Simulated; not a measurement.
# Pd4Pb2La4, PBE: a self-consistent calculation at fixed positions

Program: an electronic-structure code (development build), plane waves with its own PAW datasets. The cell is strained, with displaced atoms. It was generated, and needn't be a real material.

## Input

Lengths are in Å, energies in eV and positions fractional. Keys for the starting density, mixing and convergence are left out.

```yaml
crystal:
  lattice:
    - [7.994787, 0.198206, 0.248117]
    - [0.198206, 7.902853, -0.268953]
    - [0.122753, -0.133061, 3.966725]
  atoms:
    - { symbol: Pd, position: [0.373767, 0.86274, 0.938597] }
    - { symbol: Pd, position: [0.140617, 0.383312, 0.052074] }
    - { symbol: Pd, position: [0.628683, 0.110895, 0.972134] }
    - { symbol: Pd, position: [0.892444, 0.651981, 0.042669] }
    - { symbol: Pb, position: [0.024286, 0.989769, 0.048651] }
    - { symbol: Pb, position: [0.510327, 0.492385, 0.984994] }
    - { symbol: La, position: [0.195209, 0.710964, 0.418358] }
    - { symbol: La, position: [0.332414, 0.217332, 0.447508] }
    - { symbol: La, position: [0.843811, 0.321798, 0.527973] }
    - { symbol: La, position: [0.692183, 0.826344, 0.583088] }
kpoints:
  mp_grid: { grid: [3, 3, 5], shift: [0.0, 0.0, 0.0] }
magnetization:
  spin_polarized: false
scf:
  occupations: { method: methfessel_paxton, width: 0.2713 }
  lower_state_search: "off"
hamiltonian:
  pseudopotentials: { kind: paw }
  xc: pbe
basis:
  ecutwfc: 420
```

## Result

- Free energy: -76711.1706 eV per cell, -7671.1171 eV per atom (its zero depends on the PAW datasets)
- Energy extrapolated to zero smearing: -76711.1745 eV per cell
- Valence electrons: 144
- k-points at the start of the run: 23
- Spin: not polarised

Electrons near each atom are the smooth valence density's integral over a sphere (radii in Å: Pd 1.40, Pb 1.40, La 1.40). The spheres may overlap, only waves up to 11 Å⁻¹ are summed, and the values aren't ionic charges.

| Atom | Electrons |
|---|---|
| Pd 1 | 17.42 |
| Pd 2 | 17.41 |
| Pd 3 | 17.34 |
| Pd 4 | 17.35 |
| Pb 5 | 12.16 |
| Pb 6 | 12.13 |
| La 7 | 8.39 |
| La 8 | 8.33 |
| La 9 | 8.21 |
| La 10 | 8.36 |

Long-wave Fourier components of the smooth valence density, as its integral over the cell times exp(-iG·r), in electrons:

| h k l | d, Å | Re | Im |
|---|---|---|---|
| 1 0 0 | 7.975 | 0.65 | -3.83 |
| 0 1 0 | 7.881 | 1.50 | 4.49 |
| 1 1 0 | 5.761 | -12.5 | 6.54 |
| 1 -1 0 | 5.463 | -11.6 | 0.10 |
| 2 0 0 | 3.987 | 3.81 | -1.34 |
| 0 0 1 | 3.954 | 50.3 | -3.35 |
| 0 2 0 | 3.941 | -1.49 | 7.17 |
| 0 1 -1 | 3.637 | 3.92 | -3.71 |
| 1 0 1 | 3.637 | -7.45 | -16.2 |
| 2 1 0 | 3.636 | -23.7 | -1.53 |
| 1 2 0 | 3.610 | 22.5 | 1.31 |
| 2 -1 0 | 3.484 | 21.3 | -4.20 |
| 1 -2 0 | 3.461 | -27.7 | 1.88 |
| 1 0 -1 | 3.455 | 6.03 | 12.5 |

This state isn't known to be the ground state.
